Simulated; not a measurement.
# ErB, PBE: a self-consistent calculation at fixed positions

Program: an electronic-structure code (development build), plane waves with its own PAW datasets. The system is an isolated atom, molecule or cluster in a periodic box.

## Input

Lengths are in Å, energies in eV and positions fractional. Keys for the starting density, mixing and convergence are left out.

```yaml
crystal:
  lattice:
    - [9.493572, 0.0, 0.0]
    - [0.0, 9.503544, 0.0]
    - [0.0, 0.0, 10.619712]
  atoms:
    - { symbol: Er, position: [0.78555, 0.732352, 0.16212] }
    - { symbol: B, position: [0.683923, 0.779533, 0.378672] }
kpoints:
  mp_grid: { grid: [1, 1, 1], shift: [0.0, 0.0, 0.0] }
magnetization:
  spin_polarized: false
scf:
  occupations: { method: fermi_dirac }
  lower_state_search: "off"
hamiltonian:
  pseudopotentials: { kind: paw }
  xc: pbe
basis:
  ecutwfc: 420
```

## Result

- Free energy: -12235.1226 eV per cell, -6117.5613 eV per atom (its zero depends on the PAW datasets)
- Energy extrapolated to zero smearing: -12234.8096 eV per cell
- Valence electrons: 25
- k-points at the start of the run: 1
- Spin: not polarised

Electrons near each atom are the smooth valence density's integral over a sphere (radii in Å: Er 1.40, B 1.15). The spheres may overlap, only waves up to 11 Å⁻¹ are summed, and the values aren't ionic charges.

| Atom | Electrons |
|---|---|
| Er 1 | 19.95 |
| B 2 | 2.07 |

Long-wave Fourier components of the smooth valence density, as its integral over the cell times exp(-iG·r), in electrons:

| h k l | d, Å | Re | Im |
|---|---|---|---|
| 0 0 1 | 10.620 | 8.73 | -19.7 |
| 0 1 0 | 9.504 | -1.74 | 23.4 |
| 1 0 0 | 9.494 | 3.37 | 22.8 |
| 0 1 1 | 7.082 | 17.0 | 9.89 |
| 0 1 -1 | 7.082 | -20.1 | 6.87 |
| 1 0 1 | 7.078 | 21.3 | 5.36 |
| 1 0 -1 | 7.078 | -15.0 | 11.3 |
| 1 1 0 | 6.716 | -22.1 | 1.60 |
| 1 -1 0 | 6.716 | 20.7 | -4.93 |
| 1 1 1 | 5.676 | -6.72 | 19.2 |
| 1 1 -1 | 5.676 | -9.55 | -16.1 |
| 1 -1 1 | 5.676 | 3.59 | -21.0 |
| 1 -1 -1 | 5.676 | 12.2 | 12.3 |
| 0 0 2 | 5.310 | -8.24 | -14.2 |

This state isn't known to be the ground state.
